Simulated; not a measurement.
# Cd2S2Ca, r2SCAN +U with spin-orbit coupling: a self-consistent calculation at fixed positions

Program: an electronic-structure code (development build), plane waves with its own PAW datasets. The cell is a known structure type with other elements put in, at an estimated volume. It was generated, and needn't be a real material.

## Input

Lengths are in Å, energies in eV and positions fractional. Keys for the starting density, mixing and convergence are left out.

```yaml
crystal:
  lattice:
    - [2.242559, 3.884223, 0.0]
    - [-2.242559, 3.884223, 0.0]
    - [0.0, 0.0, 7.329196]
  atoms:
    - { symbol: Cd, position: [0.3333, 0.3334, 0.6297] }
    - { symbol: Cd, position: [0.6667, 0.6666, 0.3703] }
    - { symbol: S, position: [0.3333, 0.3334, 0.2387] }
    - { symbol: S, position: [0.6667, 0.6666, 0.7613] }
    - { symbol: Ca, position: [0.0, 0.0, 0.0] }
kpoints:
  mp_grid: { grid: [5, 5, 3], shift: [0.0, 0.0, 0.0] }
magnetization:
  noncollinear: true
  spin_orbit: true
scf:
  occupations: { method: fermi_dirac }
hamiltonian:
  pseudopotentials: { kind: paw_fr }
  xc: r2scan
  hubbard:
    projectors: all-electron-ortho-atomic
    sites: [{ species: Cd, l: d, u: 10.18, j: 0.69 }]
basis:
  ecutwfc: 500
```

## Result

- Free energy: -20155.8035 eV per cell, -4031.1607 eV per atom (its zero depends on the PAW datasets)
- Energy extrapolated to zero smearing: -20155.7582 eV per cell
- Valence electrons: 62
- k-points at the start of the run: 24
- Spin: spinor wavefunctions, with every site's spin moment under 0.01 μB

Electrons near each atom are the smooth valence density's integral over a sphere (radii in Å: Cd 1.40, S 1.32, Ca 1.40). The spheres may overlap, only waves up to 11 Å⁻¹ are summed, and the values aren't ionic charges.

| Atom | Electrons |
|---|---|
| Cd 1 | 18.65 |
| Cd 2 | 18.65 |
| S 3 | 5.27 |
| S 4 | 5.27 |
| Ca 5 | 8.28 |

Eigenvalues of the Hubbard occupation matrices (spin and orbital together):

- Cd 1 4d: 1.00 1.00 1.00 1.00 1.00 1.00 1.00 1.00 1.00 1.00
- Cd 2 4d: 1.00 1.00 1.00 1.00 1.00 1.00 1.00 1.00 1.00 1.00

Long-wave Fourier components of the smooth valence density, as its integral over the cell times exp(-iG·r), in electrons:

| h k l | d, Å | Re | Im |
|---|---|---|---|
| 0 0 1 | 7.329 | -15.9 | 0.00 |
| 0 1 0 | 3.884 | -12.6 | 0.00 |
| 1 0 0 | 3.884 | -12.6 | 0.00 |
| 1 1 0 | 3.884 | -12.6 | 0.00 |
| 0 0 2 | 3.665 | -2.30 | 0.00 |
| 0 1 1 | 3.432 | 28.6 | 0.00 |
| 0 1 -1 | 3.432 | 3.14 | 0.00 |
| 1 0 1 | 3.432 | 28.6 | 0.00 |
| 1 0 -1 | 3.432 | 3.13 | 0.00 |
| 1 1 1 | 3.432 | 3.13 | 0.00 |
| 1 1 -1 | 3.432 | 28.6 | 0.00 |
| 0 1 2 | 2.666 | -14.1 | 0.00 |
| 0 1 -2 | 2.666 | 29.7 | 0.00 |
| 1 0 2 | 2.666 | -14.1 | 0.00 |

This state isn't known to be the ground state.
